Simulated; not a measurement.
# Se, PBE: a self-consistent calculation at fixed positions

Program: an electronic-structure code (development build), plane waves with its own PAW datasets. The system is an isolated atom, molecule or cluster in a periodic box.

## Input

Lengths are in Å, energies in eV and positions fractional. Keys for the starting density, mixing and convergence are left out.

```yaml
crystal:
  lattice:
    - [6.769144, 0.0, 0.0]
    - [0.0, 6.334249, 0.0]
    - [0.0, 0.0, 5.948667]
  atoms:
    - { symbol: Se, position: [0.794018, 0.353003, 0.983708] }
kpoints:
  mp_grid: { grid: [1, 1, 1], shift: [0.0, 0.0, 0.0] }
magnetization:
  spin_polarized: false
scf:
  occupations: { method: fermi_dirac }
  lower_state_search: "off"
hamiltonian:
  pseudopotentials: { kind: paw }
  xc: pbe
basis:
  ecutwfc: 420
```

## Result

- Free energy: -5465.8560 eV per cell, -5465.8560 eV per atom (its zero depends on the PAW datasets)
- Energy extrapolated to zero smearing: -5465.6652 eV per cell
- Valence electrons: 16
- k-points at the start of the run: 1
- Spin: not polarised

Electrons near each atom are the smooth valence density's integral over a sphere (radii in Å: Se 1.40). The spheres may overlap, only waves up to 11 Å⁻¹ are summed, and the values aren't ionic charges.

| Atom | Electrons |
|---|---|
| Se 1 | 14.47 |

Long-wave Fourier components of the smooth valence density, as its integral over the cell times exp(-iG·r), in electrons:

| h k l | d, Å | Re | Im |
|---|---|---|---|
| 1 0 0 | 6.769 | 3.98 | 14.0 |
| 0 1 0 | 6.334 | -8.68 | -11.5 |
| 0 0 1 | 5.949 | 14.2 | 1.45 |
| 1 1 0 | 4.625 | 7.99 | -10.6 |
| 1 -1 0 | 4.625 | -12.4 | -4.80 |
| 1 0 1 | 4.468 | 2.27 | 12.9 |
| 1 0 -1 | 4.468 | 4.85 | 12.2 |
| 0 1 1 | 4.336 | -6.72 | -11.1 |
| 0 1 -1 | 4.336 | -8.84 | -9.50 |
| 1 1 1 | 3.651 | 8.20 | -8.82 |
| 1 1 -1 | 3.651 | 6.24 | -10.3 |
| 1 -1 1 | 3.651 | -10.7 | -5.48 |
| 1 -1 -1 | 3.651 | -11.6 | -3.19 |
| 2 0 0 | 3.385 | -9.83 | 6.07 |

This state isn't known to be the ground state.
